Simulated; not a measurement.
# CuPO4, ωPBEh: a self-consistent calculation at fixed positions

Program: an electronic-structure code (development build), plane waves with its own PAW datasets. The cell is a known structure type with other elements put in, at an estimated volume. It was generated, and needn't be a real material.

## Input

Lengths are in Å, energies in eV and positions fractional. Keys for the starting density, mixing and convergence are left out.

```yaml
crystal:
  lattice:
    - [-2.44545104, 2.44545104, 3.327831]
    - [2.44545104, -2.44545104, 3.327831]
    - [2.44545104, 2.44545104, -3.327831]
  atoms:
    - { symbol: Cu, position: [0.0, 0.0, 0.0], spin: 1.0 }
    - { symbol: P, position: [0.25, 0.75, 0.5] }
    - { symbol: O, position: [0.368, 0.3899, 0.4979] }
    - { symbol: O, position: [0.6101, 0.108, 0.9781] }
    - { symbol: O, position: [0.892, 0.8701, 0.5021] }
    - { symbol: O, position: [0.1299, 0.632, 0.0219] }
kpoints:
  mp_grid: { grid: [5, 5, 5], shift: [0, 0, 0] }
magnetization:
  spin_polarized: true
scf:
  occupations: { method: cold, width: 0.29 }
hamiltonian:
  pseudopotentials: { kind: paw }
  xc: wpbeh
basis:
  ecutwfc: 420
```

## Result

- Free energy: -9643.6549 eV per cell, -1607.2758 eV per atom (its zero depends on the PAW datasets)
- Energy extrapolated to zero smearing: -9643.6549 eV per cell
- Valence electrons: 48
- k-points at the start of the run: 21
- Spin: collinear
- Total spin moment of the cell: about 2.0 μB

Electrons near each atom are the smooth valence density's integral over a sphere (radii in Å: Cu 1.40, P 1.39, O 0.95). The spheres may overlap, only waves up to 11 Å⁻¹ are summed, and the values aren't ionic charges. The spin moments are the program's own, from other spheres that don't overlap.

| Atom | Electrons | Spin moment, μB |
|---|---|---|
| Cu 1 | 18.97 | 0.95 |
| P 2 | 5.37 | -0.02 |
| O 3 | 5.56 | 0.16 |
| O 4 | 5.52 | 0.33 |
| O 5 | 5.56 | 0.16 |
| O 6 | 5.52 | 0.33 |

Long-wave Fourier components of the smooth valence density, as its integral over the cell times exp(-iG·r), in electrons:

| h k l | d, Å | Re | Im |
|---|---|---|---|
| 0 1 0 | 3.941 | 15.8 | 3.32 |
| 0 1 -1 | 3.941 | 15.8 | -3.28 |
| 1 0 0 | 3.941 | 15.8 | -3.28 |
| 1 0 -1 | 3.941 | 15.8 | 3.32 |
| 0 0 1 | 3.458 | 13.1 | 0.00 |
| 1 -1 0 | 3.458 | 13.3 | 0.00 |
| 1 1 -1 | 3.328 | 11.9 | -0.10 |
| 1 -1 1 | 2.446 | -1.12 | 0.00 |
| 1 -1 -1 | 2.446 | -1.10 | 0.00 |
| 0 2 -1 | 2.398 | 13.6 | -14.6 |
| 1 1 0 | 2.398 | 13.6 | 14.6 |
| 2 0 -1 | 2.398 | 13.6 | -14.6 |
| 1 1 -2 | 2.398 | 13.6 | 14.6 |
| 1 -2 0 | 2.078 | 10.3 | -0.06 |

This state isn't known to be the ground state.
